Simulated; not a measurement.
# Te2Bi4Se4, PBE: a self-consistent calculation at fixed positions

Program: an electronic-structure code (development build), plane waves with its own PAW datasets. The cell is a known structure type with other elements put in, then strained and with its atoms displaced. It was generated, and needn't be a real material.

## Input

Lengths are in Å, energies in eV and positions fractional. Keys for the starting density, mixing and convergence are left out.

```yaml
crystal:
  lattice:
    - [-0.037517, 7.946432, 0.103415]
    - [8.058133, -0.037517, 0.007]
    - [4.005141, 3.878118, -5.8356]
  atoms:
    - { symbol: Te, position: [0.037167, 0.036988, 0.950861] }
    - { symbol: Te, position: [0.764077, 0.268364, 0.449533] }
    - { symbol: Bi, position: [0.614289, 0.406393, 0.179358] }
    - { symbol: Bi, position: [0.153778, 0.476259, 0.682496] }
    - { symbol: Bi, position: [0.236652, 0.412985, 0.167131] }
    - { symbol: Bi, position: [0.157406, 0.866266, 0.681772] }
    - { symbol: Se, position: [0.956402, 0.657557, 0.660474] }
    - { symbol: Se, position: [0.405092, 0.623741, 0.1803] }
    - { symbol: Se, position: [0.394925, 0.654136, 0.680975] }
    - { symbol: Se, position: [0.419792, 0.200917, 0.156712] }
kpoints:
  mp_grid: { grid: [3, 3, 3], shift: [0.0, 0.5, 0.5] }
magnetization:
  spin_polarized: false
scf:
  occupations: { method: fermi_dirac }
  lower_state_search: "off"
hamiltonian:
  pseudopotentials: { kind: paw }
  xc: pbe
basis:
  ecutwfc: 420
```

## Result

- Free energy: -85411.6757 eV per cell, -8541.1676 eV per atom (its zero depends on the PAW datasets)
- Energy extrapolated to zero smearing: -85411.5963 eV per cell
- Valence electrons: 156
- k-points at the start of the run: 14
- Spin: not polarised

Electrons near each atom are the smooth valence density's integral over a sphere (radii in Å: Te 1.40, Bi 1.40, Se 1.40). The spheres may overlap, only waves up to 11 Å⁻¹ are summed, and the values aren't ionic charges.

| Atom | Electrons |
|---|---|
| Te 1 | 14.06 |
| Te 2 | 14.09 |
| Bi 3 | 13.12 |
| Bi 4 | 13.33 |
| Bi 5 | 13.32 |
| Bi 6 | 12.98 |
| Se 7 | 15.59 |
| Se 8 | 15.48 |
| Se 9 | 15.25 |
| Se 10 | 15.47 |

Long-wave Fourier components of the smooth valence density, as its integral over the cell times exp(-iG·r), in electrons:

| h k l | d, Å | Re | Im |
|---|---|---|---|
| 1 0 0 | 6.667 | -1.62 | -34.9 |
| 0 1 0 | 6.657 | -35.7 | -2.87 |
| 0 1 1 | 6.645 | -33.8 | -2.76 |
| 1 0 1 | 6.508 | 0.31 | 31.1 |
| 0 0 1 | 5.889 | 1.61 | 0.72 |
| 1 -1 0 | 5.684 | 0.58 | -1.46 |
| 1 1 1 | 5.631 | 2.68 | -3.37 |
| 1 -1 -1 | 4.125 | 34.5 | 14.4 |
| 1 1 0 | 4.111 | 35.1 | 16.3 |
| 1 -1 1 | 4.055 | 32.6 | -13.4 |
| 1 1 2 | 4.030 | 30.1 | -10.2 |
| 0 2 1 | 4.029 | 30.0 | 4.31 |
| 2 0 1 | 3.972 | 29.7 | 7.29 |
| 1 0 -1 | 3.557 | -18.6 | -49.6 |

This state isn't known to be the ground state.
